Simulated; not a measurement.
# In2CaGe2, r2SCAN: a self-consistent calculation at fixed positions

Program: an electronic-structure code (development build), plane waves with its own PAW datasets. The cell is a known structure type with other elements put in, then strained and with its atoms displaced. It was generated, and needn't be a real material.

## Input

Lengths are in Å, energies in eV and positions fractional. Keys for the starting density, mixing and convergence are left out.

```yaml
crystal:
  lattice:
    - [4.174328, -0.05757, -0.007665]
    - [-2.137022, 3.801339, 0.119829]
    - [-0.012882, 0.225116, 7.474098]
  atoms:
    - { symbol: In, position: [0.380901, 0.705246, 0.60892] }
    - { symbol: In, position: [0.664754, 0.348037, 0.390901] }
    - { symbol: Ca, position: [0.895242, 0.960865, 0.048536] }
    - { symbol: Ge, position: [0.261621, 0.651868, 0.276299] }
    - { symbol: Ge, position: [0.677241, 0.366088, 0.798972] }
kpoints:
  mp_grid: { grid: [5, 5, 3], shift: [0.0, 0.5, 0.0] }
magnetization:
  spin_polarized: false
scf:
  occupations: { method: fermi_dirac }
  lower_state_search: "off"
hamiltonian:
  pseudopotentials: { kind: paw }
  xc: r2scan
basis:
  ecutwfc: 500
```

## Result

- Free energy: -21651.2603 eV per cell, -4330.2521 eV per atom (its zero depends on the PAW datasets)
- Energy extrapolated to zero smearing: -21651.2418 eV per cell
- Valence electrons: 64
- k-points at the start of the run: 38
- Spin: not polarised

Electrons near each atom are the smooth valence density's integral over a sphere (radii in Å: In 1.40, Ca 1.40, Ge 1.40). The spheres may overlap, only waves up to 11 Å⁻¹ are summed, and the values aren't ionic charges.

| Atom | Electrons |
|---|---|
| In 1 | 11.57 |
| In 2 | 11.70 |
| Ca 3 | 8.45 |
| Ge 4 | 13.40 |
| Ge 5 | 12.92 |

Long-wave Fourier components of the smooth valence density, as its integral over the cell times exp(-iG·r), in electrons:

| h k l | d, Å | Re | Im |
|---|---|---|---|
| 0 0 1 | 7.464 | -7.87 | -3.02 |
| 0 1 0 | 3.766 | -14.9 | 3.74 |
| 0 0 2 | 3.732 | -10.4 | 6.01 |
| 1 -1 0 | 3.693 | -14.1 | -0.69 |
| 1 0 0 | 3.610 | -11.3 | 4.35 |
| 0 1 1 | 3.448 | 17.1 | -4.11 |
| 1 -1 -1 | 3.353 | 4.03 | -3.82 |
| 1 0 1 | 3.285 | 1.30 | 0.75 |
| 0 1 -1 | 3.283 | 3.06 | -2.37 |
| 1 -1 1 | 3.269 | 17.6 | 0.77 |
| 1 0 -1 | 3.216 | 20.6 | 12.7 |
| 0 1 2 | 2.735 | 27.3 | -10.5 |
| 1 -1 -2 | 2.668 | -4.14 | 9.61 |
| 1 0 2 | 2.630 | -4.68 | 1.38 |

This state isn't known to be the ground state.
